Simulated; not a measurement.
# Sr8S7, r2SCAN: a self-consistent calculation at fixed positions

Program: an electronic-structure code (development build), plane waves with its own PAW datasets. The cell is a crystal's, with a point defect. It was generated, and needn't be a real material.

## Input

Lengths are in Å, energies in eV and positions fractional. Keys for the starting density, mixing and convergence are left out.

```yaml
crystal:
  lattice:
    - [0.0, 6.09372858, 6.09372858]
    - [6.09372858, 0.0, 6.09372858]
    - [6.09372858, 6.09372858, 0.0]
  atoms:
    - { symbol: Sr, position: [0.0, 0.0, 0.0] }
    - { symbol: Sr, position: [0.997732133, 0.997732133, 0.502267867], spin: 0.1667 }
    - { symbol: Sr, position: [0.997732133, 0.502267867, 0.997732133], spin: 0.1667 }
    - { symbol: Sr, position: [0.997732133, 0.502267867, 0.502267867], spin: 0.1667 }
    - { symbol: Sr, position: [0.502267867, 0.997732133, 0.997732133], spin: 0.1667 }
    - { symbol: Sr, position: [0.502267867, 0.997732133, 0.502267867], spin: 0.1667 }
    - { symbol: Sr, position: [0.502267867, 0.502267867, 0.997732133], spin: 0.1667 }
    - { symbol: Sr, position: [0.5, 0.5, 0.5] }
    - { symbol: S, position: [0.25, 0.25, 0.25] }
    - { symbol: S, position: [0.25, 0.25, 0.75] }
    - { symbol: S, position: [0.25, 0.75, 0.25] }
    - { symbol: S, position: [0.25, 0.75, 0.75] }
    - { symbol: S, position: [0.75, 0.25, 0.25] }
    - { symbol: S, position: [0.75, 0.25, 0.75] }
    - { symbol: S, position: [0.75, 0.75, 0.25] }
kpoints:
  mp_grid: { grid: [3, 3, 3], shift: [0.0, 0.0, 0.0] }
magnetization:
  spin_polarized: true
scf:
  occupations: { method: fermi_dirac }
hamiltonian:
  pseudopotentials: { kind: paw }
  xc: r2scan
basis:
  ecutwfc: 500
total_charge: 1
```

## Result

- Free energy: -34822.9549 eV per cell, -2321.5303 eV per atom (its zero depends on the PAW datasets)
- Energy extrapolated to zero smearing: -34822.9527 eV per cell
- Valence electrons: 121
- k-points at the start of the run: 4
- Spin: collinear
- Total spin moment of the cell: about 1.0 μB

Electrons near each atom are the smooth valence density's integral over a sphere (radii in Å: Sr 1.40, S 1.32). The spheres may overlap, only waves up to 11 Å⁻¹ are summed, and the values aren't ionic charges. The spin moments are the program's own, from other spheres that don't overlap.

| Atom | Electrons | Spin moment, μB |
|---|---|---|
| Sr 1 | 7.99 | 0.00 |
| Sr 2 | 7.97 | 0.02 |
| Sr 3 | 7.97 | 0.02 |
| Sr 4 | 7.97 | 0.02 |
| Sr 5 | 7.97 | 0.02 |
| Sr 6 | 7.97 | 0.02 |
| Sr 7 | 7.97 | 0.02 |
| Sr 8 | 7.99 | 0.00 |
| S 9 | 5.32 | 0.01 |
| S 10 | 5.35 | 0.01 |
| S 11 | 5.35 | 0.01 |
| S 12 | 5.35 | 0.01 |
| S 13 | 5.35 | 0.01 |
| S 14 | 5.35 | 0.01 |
| S 15 | 5.35 | 0.01 |

Long-wave Fourier components of the smooth valence density, as its integral over the cell times exp(-iG·r), in electrons:

| h k l | d, Å | Re | Im |
|---|---|---|---|
| 0 0 1 | 7.036 | 0.00 | -4.77 |
| 0 1 0 | 7.036 | 0.00 | -4.77 |
| 1 0 0 | 7.036 | 0.00 | -4.77 |
| 1 1 1 | 7.036 | 0.00 | 4.77 |
| 0 1 1 | 6.094 | 5.25 | 0.00 |
| 1 0 1 | 6.094 | 5.25 | 0.00 |
| 1 1 0 | 6.094 | 5.25 | 0.00 |
| 0 1 -1 | 4.309 | -4.19 | 0.00 |
| 1 0 -1 | 4.309 | -4.19 | 0.00 |
| 1 1 2 | 4.309 | -4.19 | 0.00 |
| 1 2 1 | 4.309 | -4.19 | 0.00 |
| 1 -1 0 | 4.309 | -4.19 | 0.00 |
| 2 1 1 | 4.309 | -4.19 | 0.00 |
| 0 1 2 | 3.675 | 0.00 | 3.72 |

This state isn't known to be the ground state.
